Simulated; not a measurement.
# Cu2Al2S4, PBE: a self-consistent calculation at fixed positions

Program: an electronic-structure code (development build), plane waves with its own PAW datasets. The cell is disordered. It was generated, and needn't be a real material.

## Input

Lengths are in Å, energies in eV and positions fractional. Keys for the starting density, mixing and convergence are left out.

```yaml
crystal:
  lattice:
    - [5.177865, 0.375853, -0.446403]
    - [-0.437733, 7.031976, 0.608888]
    - [0.628052, -0.194944, 4.465377]
  atoms:
    - { symbol: Cu, position: [0.61935, 0.356137, 0.307531] }
    - { symbol: Cu, position: [0.463915, 0.989266, 0.756021] }
    - { symbol: Al, position: [0.968063, 0.158495, 0.686289] }
    - { symbol: Al, position: [0.731513, 0.62339, 0.764358] }
    - { symbol: S, position: [0.128594, 0.369749, 0.129665] }
    - { symbol: S, position: [0.706452, 0.840195, 0.252179] }
    - { symbol: S, position: [0.237056, 0.552561, 0.629068] }
    - { symbol: S, position: [0.179113, 0.737373, 0.127664] }
kpoints:
  mp_grid: { grid: [4, 3, 4], shift: [0.5, 0.0, 0.5] }
magnetization:
  spin_polarized: false
scf:
  occupations: { method: fermi_dirac }
  lower_state_search: "off"
hamiltonian:
  pseudopotentials: { kind: paw }
  xc: pbe
basis:
  ecutwfc: 420
```

## Result

- Free energy: -17929.3543 eV per cell, -2241.1693 eV per atom (its zero depends on the PAW datasets)
- Energy extrapolated to zero smearing: -17929.2805 eV per cell
- Valence electrons: 68
- k-points at the start of the run: 24
- Spin: not polarised

Electrons near each atom are the smooth valence density's integral over a sphere (radii in Å: Cu 1.40, Al 1.40, S 1.32). The spheres may overlap, only waves up to 11 Å⁻¹ are summed, and the values aren't ionic charges.

| Atom | Electrons |
|---|---|
| Cu 1 | 18.06 |
| Cu 2 | 18.08 |
| Al 3 | 1.59 |
| Al 4 | 1.69 |
| S 5 | 5.13 |
| S 6 | 5.06 |
| S 7 | 5.11 |
| S 8 | 5.03 |

Long-wave Fourier components of the smooth valence density, as the integral over the cell of the density times exp(-iG·r), in electrons:

| h k l | d, Å | Re | Im |
|---|---|---|---|
| 0 1 0 | 7.068 | 0.45 | -5.85 |
| 1 0 0 | 5.204 | -23.7 | 2.31 |
| 0 0 1 | 4.505 | -2.89 | -3.50 |
| 1 1 0 | 4.193 | -2.71 | 2.71 |
| 1 -1 0 | 4.188 | -18.5 | -9.65 |
| 0 1 1 | 3.858 | -5.57 | 27.2 |
| 0 1 -1 | 3.743 | 14.1 | -17.7 |
| 0 2 0 | 3.534 | 9.23 | 19.4 |
| 1 0 1 | 3.494 | 19.6 | -10.8 |
| 1 0 -1 | 3.324 | -8.57 | 0.19 |
| 1 1 1 | 3.166 | 0.33 | -26.2 |
| 1 -1 1 | 3.100 | -11.0 | -9.44 |
| 1 -1 -1 | 3.036 | 8.96 | 18.1 |
| 1 1 -1 | 2.981 | -13.0 | 22.3 |

This state isn't known to be the ground state.
